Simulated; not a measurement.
# Te10Hf2, r2SCAN: a self-consistent calculation at fixed positions

Program: an electronic-structure code (development build), plane waves with its own PAW datasets. The cell is strained, with displaced atoms. It was generated, and needn't be a real material.

## Input

Lengths are in Å, energies in eV and positions fractional. Keys for the starting density, mixing and convergence are left out.

```yaml
crystal:
  lattice:
    - [4.038621, 0.017177, -0.037415]
    - [1.987994, -7.414279, -0.012392]
    - [0.129258, 0.011967, -13.744412]
  atoms:
    - { symbol: Te, position: [0.664174, 0.66486, 0.739439] }
    - { symbol: Te, position: [0.342635, 0.339405, 0.252625] }
    - { symbol: Te, position: [0.236241, 0.58574, 0.560802] }
    - { symbol: Te, position: [0.841454, 0.416319, 0.062986] }
    - { symbol: Te, position: [0.777874, 0.417769, 0.43407] }
    - { symbol: Te, position: [0.220389, 0.563549, 0.94786] }
    - { symbol: Hf, position: [0.358662, 0.33703, 0.75954] }
    - { symbol: Hf, position: [0.719356, 0.601559, 0.252139] }
    - { symbol: Te, position: [0.916502, 0.153684, 0.866774] }
    - { symbol: Te, position: [0.060302, 0.838833, 0.351516] }
    - { symbol: Te, position: [0.060527, 0.861474, 0.140692] }
    - { symbol: Te, position: [0.916111, 0.139184, 0.661651] }
kpoints:
  mp_grid: { grid: [5, 3, 2], shift: [0.0, 0.5, 0.5] }
magnetization:
  spin_polarized: false
scf:
  occupations: { method: cold, width: 0.0121 }
  lower_state_search: "off"
hamiltonian:
  pseudopotentials: { kind: paw }
  xc: r2scan
basis:
  ecutwfc: 500
```

## Result

- Free energy: -101419.0950 eV per cell, -8451.5913 eV per atom (its zero depends on the PAW datasets)
- Energy extrapolated to zero smearing: -101419.0950 eV per cell
- Valence electrons: 212
- k-points at the start of the run: 15
- Spin: not polarised

Electrons near each atom are the smooth valence density's integral over a sphere (radii in Å: Te 1.40, Hf 1.40). The spheres may overlap, only waves up to 11 Å⁻¹ are summed, and the values aren't ionic charges.

| Atom | Electrons |
|---|---|
| Te 1 | 14.05 |
| Te 2 | 14.20 |
| Te 3 | 13.99 |
| Te 4 | 14.13 |
| Te 5 | 14.09 |
| Te 6 | 14.11 |
| Hf 7 | 23.88 |
| Hf 8 | 23.91 |
| Te 9 | 14.16 |
| Te 10 | 14.08 |
| Te 11 | 14.04 |
| Te 12 | 14.18 |

Long-wave Fourier components of the smooth valence density, as the integral over the cell of the density times exp(-iG·r), in electrons:

| h k l | d, Å | Re | Im |
|---|---|---|---|
| 0 0 1 | 13.743 | 3.09 | -1.30 |
| 0 1 0 | 7.423 | -62.9 | -6.92 |
| 0 0 2 | 6.871 | -49.2 | 2.32 |
| 0 1 -1 | 6.535 | -34.7 | -14.4 |
| 0 1 1 | 6.527 | 36.6 | 2.54 |
| 0 1 -2 | 5.046 | -4.55 | 8.59 |
| 0 1 2 | 5.038 | 7.92 | 2.84 |
| 0 0 3 | 4.581 | 5.52 | -2.65 |
| 1 0 0 | 3.905 | 23.4 | 5.65 |
| 0 1 -3 | 3.901 | 14.0 | 11.4 |
| 0 1 3 | 3.896 | -16.6 | -1.30 |
| 1 1 0 | 3.888 | 25.1 | 3.75 |
| 1 0 1 | 3.775 | 22.3 | -13.8 |
| 1 1 1 | 3.759 | -19.8 | 4.58 |

This state isn't known to be the ground state.
